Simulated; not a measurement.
# Rh7B4, r2SCAN with spin-orbit coupling: a self-consistent calculation at fixed positions

Program: an electronic-structure code (development build), plane waves with its own PAW datasets. The cell is a crystal's, with a point defect. It was generated, and needn't be a real material.

## Input

Lengths are in Å, energies in eV and positions fractional. Keys for the starting density, mixing and convergence are left out.

```yaml
crystal:
  lattice:
    - [5.442755, -0.00812, -0.006015]
    - [-0.005963, 4.061194, 0.00177]
    - [-0.008256, 0.003308, 7.764102]
  atoms:
    - { symbol: Rh, position: [0.151378, 0.261077, 0.585971] }
    - { symbol: Rh, position: [0.319049, 0.730384, 0.081217] }
    - { symbol: Rh, position: [0.677148, 0.231847, 0.948259] }
    - { symbol: Rh, position: [0.821848, 0.784125, 0.404682] }
    - { symbol: Rh, position: [0.04448, 0.216453, 0.171828] }
    - { symbol: Rh, position: [0.465967, 0.732653, 0.704877] }
    - { symbol: Rh, position: [0.525938, 0.196818, 0.316321] }
    - { symbol: B, position: [0.736027, 0.237529, 0.58051] }
    - { symbol: B, position: [0.777636, 0.740693, 0.097305] }
    - { symbol: B, position: [0.227752, 0.235012, 0.9011] }
    - { symbol: B, position: [0.241007, 0.69174, 0.404192] }
kpoints:
  mp_grid: { grid: [4, 5, 3], shift: [0.5, 0.0, 0.5] }
magnetization:
  noncollinear: true
  spin_orbit: true
scf:
  occupations: { method: fermi_dirac, width: 0.0949 }
hamiltonian:
  pseudopotentials: { kind: paw_fr }
  xc: r2scan
basis:
  ecutwfc: 500
```

## Result

- Free energy: -45477.8677 eV per cell, -4134.3516 eV per atom (its zero depends on the PAW datasets)
- Energy extrapolated to zero smearing: -45477.6993 eV per cell
- Valence electrons: 131
- k-points at the start of the run: 30
- Spin: spinor wavefunctions, with every site's spin moment under 0.01 μB

Electrons near each atom are the smooth valence density's integral over a sphere (radii in Å: Rh 1.40, B 1.15). The spheres may overlap, only waves up to 11 Å⁻¹ are summed, and the values aren't ionic charges.

| Atom | Electrons |
|---|---|
| Rh 1 | 16.04 |
| Rh 2 | 16.09 |
| Rh 3 | 16.00 |
| Rh 4 | 16.21 |
| Rh 5 | 16.18 |
| Rh 6 | 15.87 |
| Rh 7 | 16.12 |
| B 8 | 2.35 |
| B 9 | 2.32 |
| B 10 | 2.26 |
| B 11 | 2.33 |

Long-wave Fourier components of the smooth valence density, as its integral over the cell times exp(-iG·r), in electrons:

| h k l | d, Å | Re | Im |
|---|---|---|---|
| 0 0 1 | 7.764 | -1.37 | -16.7 |
| 1 0 0 | 5.443 | -11.7 | -3.66 |
| 1 0 -1 | 4.461 | -10.8 | 8.78 |
| 1 0 1 | 4.452 | -2.14 | -12.3 |
| 0 1 0 | 4.061 | 6.86 | -12.4 |
| 0 0 2 | 3.882 | 3.86 | -10.4 |
| 0 1 1 | 3.600 | -7.47 | -11.9 |
| 0 1 -1 | 3.597 | 5.43 | 2.92 |
| 1 -1 0 | 3.260 | -1.77 | 18.3 |
| 1 1 0 | 3.250 | 2.55 | -6.40 |
| 1 0 -2 | 3.164 | 41.3 | 16.0 |
| 1 0 2 | 3.157 | -23.0 | -6.42 |
| 1 -1 -1 | 3.008 | -12.8 | 3.67 |
| 1 -1 1 | 3.003 | -35.6 | 1.36 |

This state isn't known to be the ground state.
